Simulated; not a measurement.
# Sc4Sn2Ni4, r2SCAN: a self-consistent calculation at fixed positions

Program: an electronic-structure code (development build), plane waves with its own PAW datasets. The cell is a slab in vacuum. It was generated, and needn't be a real material.

## Input

Lengths are in Å, energies in eV and positions fractional. Keys for the starting density, mixing and convergence are left out.

```yaml
crystal:
  lattice:
    - [6.905292, 0.0, 0.0]
    - [0.021726, 3.331388, 0.0]
    - [0.0, 0.0, 23.74946975]
  atoms:
    - { symbol: Sc, position: [0.668661, 0.456399, 0.35790273] }
    - { symbol: Sc, position: [0.152783, 0.540527, 0.41010497] }
    - { symbol: Sc, position: [0.348371, 0.506707, 0.55833083] }
    - { symbol: Sc, position: [0.854611, 0.492484, 0.51100762] }
    - { symbol: Sn, position: [0.017365, 0.001508, 0.60938427] }
    - { symbol: Sn, position: [0.527173, 0.056307, 0.46359792] }
    - { symbol: Ni, position: [0.864651, 0.043501, 0.43095378] }
    - { symbol: Ni, position: [0.37805, 0.013417, 0.64209727] }
    - { symbol: Ni, position: [0.137561, 0.036972, 0.49464735] }
    - { symbol: Ni, position: [0.624268, 0.055365, 0.57643614] }
kpoints:
  mp_grid: { grid: [3, 5, 1], shift: [0.0, 0.0, 0.0] }
magnetization:
  spin_polarized: false
scf:
  occupations: { method: fermi_dirac, width: 0.0267 }
  lower_state_search: "off"
hamiltonian:
  pseudopotentials: { kind: paw }
  xc: r2scan
efield:
  axis: 3
  dipole_correction: true
  amplitude: -0.016
basis:
  ecutwfc: 500
```

## Result

- Free energy: -44020.2120 eV per cell, -4402.0212 eV per atom (its zero depends on the PAW datasets)
- Energy extrapolated to zero smearing: -44020.2033 eV per cell
- Valence electrons: 144
- k-points at the start of the run: 8
- Spin: not polarised

Electrons near each atom are the smooth valence density's integral over a sphere (radii in Å: Sc 1.40, Sn 1.40, Ni 1.38). The spheres may overlap, only waves up to 11 Å⁻¹ are summed, and the values aren't ionic charges.

| Atom | Electrons |
|---|---|
| Sc 1 | 9.35 |
| Sc 2 | 9.52 |
| Sc 3 | 9.77 |
| Sc 4 | 9.79 |
| Sn 5 | 12.26 |
| Sn 6 | 12.46 |
| Ni 7 | 17.98 |
| Ni 8 | 17.43 |
| Ni 9 | 17.88 |
| Ni 10 | 17.65 |

Long-wave Fourier components of the smooth valence density, as its integral over the cell times exp(-iG·r), in electrons:

| h k l | d, Å | Re | Im |
|---|---|---|---|
| 0 0 1 | 23.750 | -122 | 10.1 |
| 0 0 2 | 11.875 | 70.6 | -13.0 |
| 0 0 3 | 7.917 | -16.7 | 6.14 |
| 1 0 0 | 6.905 | -0.72 | 1.04 |
| 1 0 1 | 6.631 | 11.5 | -12.3 |
| 1 0 -1 | 6.631 | -17.2 | 8.73 |
| 1 0 2 | 5.969 | -7.39 | 20.0 |
| 1 0 -2 | 5.969 | 27.9 | -14.0 |
| 0 0 4 | 5.937 | -15.2 | 6.54 |
| 1 0 3 | 5.204 | -6.49 | -19.9 |
| 1 0 -3 | 5.204 | -22.5 | 15.5 |
| 0 0 5 | 4.750 | 19.5 | -17.2 |
| 1 0 4 | 4.502 | 17.6 | 11.6 |
| 1 0 -4 | 4.502 | 5.46 | -16.2 |

This state isn't known to be the ground state.
